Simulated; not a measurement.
# CoF3Cs, r2SCAN +U: a self-consistent calculation at fixed positions

Program: an electronic-structure code (development build), plane waves with its own PAW datasets. The cell is a known structure type with other elements put in, at an estimated volume. It was generated, and needn't be a real material.

## Input

Lengths are in Å, energies in eV and positions fractional. Keys for the starting density, mixing and convergence are left out.

```yaml
crystal:
  lattice:
    - [4.16597262, 0.0, 0.0]
    - [0.0, 4.16597262, 0.0]
    - [0.0, 0.0, 4.16597262]
  atoms:
    - { symbol: Co, position: [0.0, 0.0, 0.0], spin: 3.0 }
    - { symbol: F, position: [0.5, 0.0, 0.0] }
    - { symbol: F, position: [0.0, 0.5, 0.0] }
    - { symbol: F, position: [0.0, 0.0, 0.5] }
    - { symbol: Cs, position: [0.5, 0.5, 0.5] }
kpoints:
  mp_grid: { grid: [4, 4, 4], shift: [0.5, 0.5, 0.5] }
magnetization:
  spin_polarized: true
scf:
  occupations: { method: fermi_dirac }
hamiltonian:
  pseudopotentials: { kind: paw }
  xc: r2scan
  hubbard:
    projectors: all-electron-ortho-atomic
    sites: [{ species: Co, l: d, u_eff: 6.94 }]
basis:
  ecutwfc: 500
```

## Result

- Free energy: -13250.0759 eV per cell, -2650.0152 eV per atom (its zero depends on the PAW datasets)
- Energy extrapolated to zero smearing: -13250.0759 eV per cell
- Valence electrons: 47
- k-points at the start of the run: 32 (the crystal's symmetry wasn't imposed)
- Spin: collinear
- Total spin moment of the cell: about 3.0 μB

Electrons near each atom are the smooth valence density's integral over a sphere (radii in Å: Co 1.39, F 0.96, Cs 1.40). The spheres may overlap, only waves up to 11 Å⁻¹ are summed, and the values aren't ionic charges. The spin moments are the program's own, from other spheres that don't overlap.

| Atom | Electrons | Spin moment, μB |
|---|---|---|
| Co 1 | 16.16 | 2.71 |
| F 2 | 6.77 | 0.03 |
| F 3 | 6.77 | 0.03 |
| F 4 | 6.77 | 0.03 |
| Cs 5 | 6.70 | 0.00 |

Eigenvalues of the Hubbard occupation matrices (spin up; spin down):

- Co 1 3d: 1.00 1.00 1.00 1.00 1.00; 0.02 0.06 0.06 1.00 1.00

Long-wave Fourier components of the smooth valence density, as the integral over the cell of the density times exp(-iG·r), in electrons:

| h k l | d, Å | Re | Im |
|---|---|---|---|
| 0 0 1 | 4.166 | 15.3 | 0.00 |
| 0 1 0 | 4.166 | 15.3 | 0.00 |
| 1 0 0 | 4.166 | 15.3 | 0.00 |
| 0 1 1 | 2.946 | 9.67 | 0.00 |
| 0 1 -1 | 2.946 | 9.61 | 0.00 |
| 1 0 1 | 2.946 | 9.67 | 0.00 |
| 1 0 -1 | 2.946 | 9.61 | 0.00 |
| 1 1 0 | 2.946 | 9.67 | 0.00 |
| 1 -1 0 | 2.946 | 9.61 | 0.00 |
| 1 1 1 | 2.405 | -4.98 | 0.00 |
| 1 1 -1 | 2.405 | -5.00 | 0.00 |
| 1 -1 1 | 2.405 | -5.00 | 0.00 |
| 1 -1 -1 | 2.405 | -5.00 | 0.00 |
| 0 0 2 | 2.083 | 23.3 | 0.00 |

This state isn't known to be the ground state.
